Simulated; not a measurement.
# Na2N2Pt, a composed functional: a self-consistent calculation at fixed positions

Program: an electronic-structure code (development build), plane waves with its own PAW datasets. The cell is disordered. It was generated, and needn't be a real material.

## Input

Lengths are in Å, energies in eV and positions fractional. Keys for the starting density, mixing and convergence are left out.

```yaml
crystal:
  lattice:
    - [4.615575, 0.599008, -0.878807]
    - [-0.623324, 3.704751, 0.558115]
    - [0.703398, -1.155488, 4.165803]
  atoms:
    - { symbol: Na, position: [0.672337, 0.116027, 0.677274] }
    - { symbol: Na, position: [0.906336, 0.573689, 0.240691] }
    - { symbol: "N", position: [0.071518, 0.751484, 0.776335] }
    - { symbol: "N", position: [0.379116, 0.564238, 0.548674] }
    - { symbol: Pt, position: [0.317998, 0.095133, 0.154061] }
kpoints:
  mp_grid: { grid: [4, 5, 4], shift: [0.5, 0.0, 0.5] }
magnetization:
  spin_polarized: false
scf:
  occupations: { method: fermi_dirac }
  lower_state_search: "off"
hamiltonian:
  pseudopotentials: { kind: paw }
  xc:
    exchange: { pbe: { weight: 1.0, kappa: 0.892, mu: 0.1968 } }
    correlation: pbe
basis:
  ecutwfc: 420
```

## Result

- Free energy: -16218.2979 eV per cell, -3243.6596 eV per atom (its zero depends on the PAW datasets)
- Energy extrapolated to zero smearing: -16218.2454 eV per cell
- Valence electrons: 46
- k-points at the start of the run: 40
- Spin: not polarised

Electrons near each atom are the smooth valence density's integral over a sphere (radii in Å: Na 1.40, N 1.02, Pt 1.40). The spheres may overlap, only waves up to 11 Å⁻¹ are summed, and the values aren't ionic charges.

| Atom | Electrons |
|---|---|
| Na 1 | 8.48 |
| Na 2 | 8.45 |
| N 3 | 4.46 |
| N 4 | 4.39 |
| Pt 5 | 16.80 |

Long-wave Fourier components of the smooth valence density, as its integral over the cell times exp(-iG·r), in electrons:

| h k l | d, Å | Re | Im |
|---|---|---|---|
| 1 0 0 | 4.717 | -2.49 | -6.98 |
| 0 0 1 | 4.326 | 1.76 | -6.86 |
| 0 1 0 | 3.749 | 6.07 | -3.43 |
| 1 0 -1 | 3.294 | 10.3 | -4.24 |
| 1 0 1 | 3.092 | -5.99 | -8.54 |
| 0 1 -1 | 3.066 | 7.32 | -4.19 |
| 1 -1 0 | 3.044 | -7.78 | -14.3 |
| 1 1 0 | 2.837 | -9.52 | 4.02 |
| 0 1 1 | 2.646 | 3.47 | 0.83 |
| 1 -1 1 | 2.588 | -11.1 | -13.5 |
| 1 1 -1 | 2.554 | 5.09 | -21.6 |
| 1 -1 -1 | 2.401 | 14.2 | -4.64 |
| 2 0 0 | 2.359 | -4.46 | 7.19 |
| 1 1 1 | 2.224 | -17.7 | 8.83 |

This state isn't known to be the ground state.
